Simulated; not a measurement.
# Li2Au2, PBE with spin-orbit coupling: a self-consistent calculation at fixed positions

Program: an electronic-structure code (development build), plane waves with its own PAW datasets. The cell is a known structure type with other elements put in, at an estimated volume. It was generated, and needn't be a real material.

## Input

Lengths are in Å, energies in eV and positions fractional. Keys for the starting density, mixing and convergence are left out.

```yaml
crystal:
  lattice:
    - [4.929358, 5.70073, 0.0]
    - [4.929358, -5.70073, 0.0]
    - [1.304502, 0.0, -5.379831]
  atoms:
    - { symbol: Li, position: [0.375, 0.625, 0.75] }
    - { symbol: Li, position: [0.625, 0.375, 0.25] }
    - { symbol: Au, position: [0.0, 0.0, 0.0] }
    - { symbol: Au, position: [0.0, 0.0, 0.5] }
kpoints:
  mp_grid: { grid: [3, 3, 4], shift: [0.5, 0.5, 0.0] }
magnetization:
  noncollinear: true
  spin_orbit: true
scf:
  occupations: { method: fermi_dirac, width: 0.0359 }
hamiltonian:
  pseudopotentials: { kind: paw_fr }
  xc: pbe
basis:
  ecutwfc: 420
```

## Result

- Free energy: -26779.0193 eV per cell, -6694.7548 eV per atom (its zero depends on the PAW datasets)
- Energy extrapolated to zero smearing: -26779.0073 eV per cell
- Valence electrons: 44
- k-points at the start of the run: 14
- Spin: spinor wavefunctions, with every site's spin moment under 0.01 μB

Electrons near each atom are the smooth valence density's integral over a sphere (radii in Å: Li 1.40, Au 1.40). The spheres may overlap, only waves up to 11 Å⁻¹ are summed, and the values aren't ionic charges.

| Atom | Electrons |
|---|---|
| Li 1 | 2.13 |
| Li 2 | 2.13 |
| Au 3 | 17.67 |
| Au 4 | 17.67 |

Long-wave Fourier components of the smooth valence density, as its integral over the cell times exp(-iG·r), in electrons:

| h k l | d, Å | Re | Im |
|---|---|---|---|
| 0 1 0 | 7.335 | 31.5 | 0.00 |
| 1 0 0 | 7.335 | 31.5 | 0.00 |
| 1 -1 0 | 5.701 | 33.4 | 0.00 |
| 1 1 0 | 4.790 | 35.4 | 0.00 |
| 0 1 1 | 4.768 | -2.81 | 0.00 |
| 1 0 1 | 4.768 | 2.81 | 0.00 |
| 0 1 -1 | 4.007 | 2.70 | 0.00 |
| 1 0 -1 | 4.007 | -2.70 | 0.00 |
| 1 -1 1 | 3.913 | -3.77 | 0.00 |
| 1 -1 -1 | 3.913 | 3.77 | 0.00 |
| 0 2 0 | 3.667 | 27.3 | 0.00 |
| 2 0 0 | 3.667 | 27.3 | 0.00 |
| 1 -2 0 | 3.533 | 28.9 | 0.00 |
| 2 -1 0 | 3.533 | 28.9 | 0.00 |

This state isn't known to be the ground state.
